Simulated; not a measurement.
# O4Er2Rb2, PBE: a self-consistent calculation at fixed positions

Program: an electronic-structure code (development build), plane waves with its own PAW datasets. The cell matches entry 1528050 of the Crystallography Open Database, at 0.984 times its volume per atom.

## Input

Lengths are in Å, energies in eV and positions fractional. Keys for the starting density, mixing and convergence are left out.

```yaml
crystal:
  lattice:
    - [5.147108, -2.971687, 0.0]
    - [-1.715703, 0.990562, 6.431816]
    - [1.715702, 2.971687, 0.0]
  atoms:
    - { symbol: O, position: [0.223, 0.669, 0.0] }
    - { symbol: O, position: [0.723, 0.669, 0.5] }
    - { symbol: O, position: [0.277, 0.331, 0.5] }
    - { symbol: O, position: [0.777, 0.331, 0.0] }
    - { symbol: Er, position: [0.0, 0.5, 0.5], spin: 3.0 }
    - { symbol: Er, position: [0.5, 0.5, 0.0], spin: -3.0 }
    - { symbol: Rb, position: [0.0, 0.0, 0.0] }
    - { symbol: Rb, position: [0.5, 0.0, 0.5] }
kpoints:
  mp_grid: { grid: [3, 3, 5], shift: [0.5, 0.5, 0.0] }
magnetization:
  spin_polarized: true
scf:
  occupations: { method: methfessel_paxton, width: 0.0335 }
hamiltonian:
  pseudopotentials: { kind: paw }
  xc: pbe
basis:
  ecutwfc: 420
```

## Result

- Free energy: -32989.0146 eV per cell, -4123.6268 eV per atom (its zero depends on the PAW datasets)
- Energy extrapolated to zero smearing: -32989.0146 eV per cell
- Valence electrons: 86
- k-points at the start of the run: 15
- Spin: collinear
- Total spin moment of the cell: about 0.0 μB

Electrons near each atom are the smooth valence density's integral over a sphere (radii in Å: O 0.95, Er 1.40, Rb 1.40). The spheres may overlap, only waves up to 11 Å⁻¹ are summed, and the values aren't ionic charges. The spin moments are the program's own, from other spheres that don't overlap.

| Atom | Electrons | Spin moment, μB |
|---|---|---|
| O 1 | 5.69 | 0.01 |
| O 2 | 5.69 | -0.01 |
| O 3 | 5.69 | -0.01 |
| O 4 | 5.69 | 0.01 |
| Er 5 | 20.14 | 2.87 |
| Er 6 | 20.14 | -2.87 |
| Rb 7 | 7.53 | 0.00 |
| Rb 8 | 7.53 | 0.00 |

Long-wave Fourier components of the smooth valence density, as its integral over the cell times exp(-iG·r), in electrons:

| h k l | d, Å | Re | Im |
|---|---|---|---|
| 0 1 0 | 6.432 | -35.9 | 0.00 |
| 0 2 0 | 3.216 | 29.0 | 0.00 |
| 1 0 1 | 2.937 | -17.2 | 0.00 |
| 1 0 -1 | 2.937 | -17.2 | 0.00 |
| 2 -1 0 | 2.937 | -17.2 | 0.00 |
| 1 -1 1 | 2.840 | 18.9 | 0.00 |
| 1 -1 -1 | 2.840 | 18.9 | 0.00 |
| 2 0 0 | 2.840 | 18.9 | 0.00 |
| 1 1 1 | 2.530 | 44.6 | 0.00 |
| 1 1 -1 | 2.530 | 44.6 | 0.00 |
| 2 -2 0 | 2.530 | 44.6 | 0.00 |
| 1 -2 1 | 2.354 | -7.35 | 0.00 |
| 1 -2 -1 | 2.354 | -7.35 | 0.00 |
| 2 1 0 | 2.354 | -7.35 | 0.00 |

This state isn't known to be the ground state. An open f shell has many self-consistent states, and a run often ends in a higher one.
